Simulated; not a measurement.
# Ru4Er4Ge4, PBE: a self-consistent calculation at fixed positions

Program: an electronic-structure code (development build), plane waves with its own PAW datasets. The cell is strained, with displaced atoms. It was generated, and needn't be a real material.

## Input

Lengths are in Å, energies in eV and positions fractional. Keys for the starting density, mixing and convergence are left out.

```yaml
crystal:
  lattice:
    - [7.034987, 0.004468, 0.139815]
    - [0.002785, 4.402684, -0.029857]
    - [0.14622, -0.050091, 7.392467]
  atoms:
    - { symbol: Ru, position: [0.342643, 0.193513, 0.415244] }
    - { symbol: Ru, position: [0.137898, 0.722664, 0.962789] }
    - { symbol: Ru, position: [0.827103, 0.250081, 0.057108] }
    - { symbol: Ru, position: [0.653231, 0.812645, 0.576892] }
    - { symbol: Er, position: [0.98779, 0.192553, 0.675054] }
    - { symbol: Er, position: [0.469331, 0.71375, 0.171084] }
    - { symbol: Er, position: [0.485706, 0.216357, 0.792428] }
    - { symbol: Er, position: [0.98867, 0.705004, 0.29593] }
    - { symbol: Ge, position: [0.241822, 0.25858, 0.109214] }
    - { symbol: Ge, position: [0.267408, 0.791648, 0.620969] }
    - { symbol: Ge, position: [0.745479, 0.254257, 0.386338] }
    - { symbol: Ge, position: [0.801581, 0.775324, 0.882084] }
kpoints:
  mp_grid: { grid: [3, 4, 3], shift: [0.0, 0.0, 0.0] }
magnetization:
  spin_polarized: false
scf:
  occupations: { method: fermi_dirac }
  lower_state_search: "off"
hamiltonian:
  pseudopotentials: { kind: paw }
  xc: pbe
basis:
  ecutwfc: 420
```

## Result

- Free energy: -89043.0790 eV per cell, -7420.2566 eV per atom (its zero depends on the PAW datasets)
- Energy extrapolated to zero smearing: -89041.9684 eV per cell
- Valence electrons: 208
- k-points at the start of the run: 19
- Spin: not polarised

Electrons near each atom are the smooth valence density's integral over a sphere (radii in Å: Ru 1.40, Er 1.40, Ge 1.40). The spheres may overlap, only waves up to 11 Å⁻¹ are summed, and the values aren't ionic charges.

| Atom | Electrons |
|---|---|
| Ru 1 | 15.18 |
| Ru 2 | 15.29 |
| Ru 3 | 15.15 |
| Ru 4 | 15.18 |
| Er 5 | 20.17 |
| Er 6 | 20.14 |
| Er 7 | 20.16 |
| Er 8 | 20.17 |
| Ge 9 | 13.36 |
| Ge 10 | 13.20 |
| Ge 11 | 13.21 |
| Ge 12 | 13.32 |

Long-wave Fourier components of the smooth valence density, as its integral over the cell times exp(-iG·r), in electrons:

| h k l | d, Å | Re | Im |
|---|---|---|---|
| 0 0 1 | 7.388 | 2.80 | -1.06 |
| 1 0 0 | 7.031 | 3.25 | -1.70 |
| 1 0 1 | 5.197 | -0.44 | -5.00 |
| 1 0 -1 | 4.995 | 9.43 | -1.85 |
| 0 1 0 | 4.402 | 12.0 | -0.54 |
| 0 1 -1 | 3.805 | -25.9 | -13.5 |
| 0 1 1 | 3.759 | 0.58 | 25.7 |
| 1 1 0 | 3.734 | -1.27 | 6.03 |
| 1 -1 0 | 3.728 | -7.42 | -3.15 |
| 0 0 2 | 3.694 | -10.6 | -11.5 |
| 2 0 0 | 3.515 | 6.09 | 18.6 |
| 1 -1 1 | 3.373 | -1.44 | 6.37 |
| 1 1 1 | 3.345 | 2.28 | 8.89 |
| 1 0 2 | 3.325 | -13.3 | 5.62 |

This state isn't known to be the ground state.
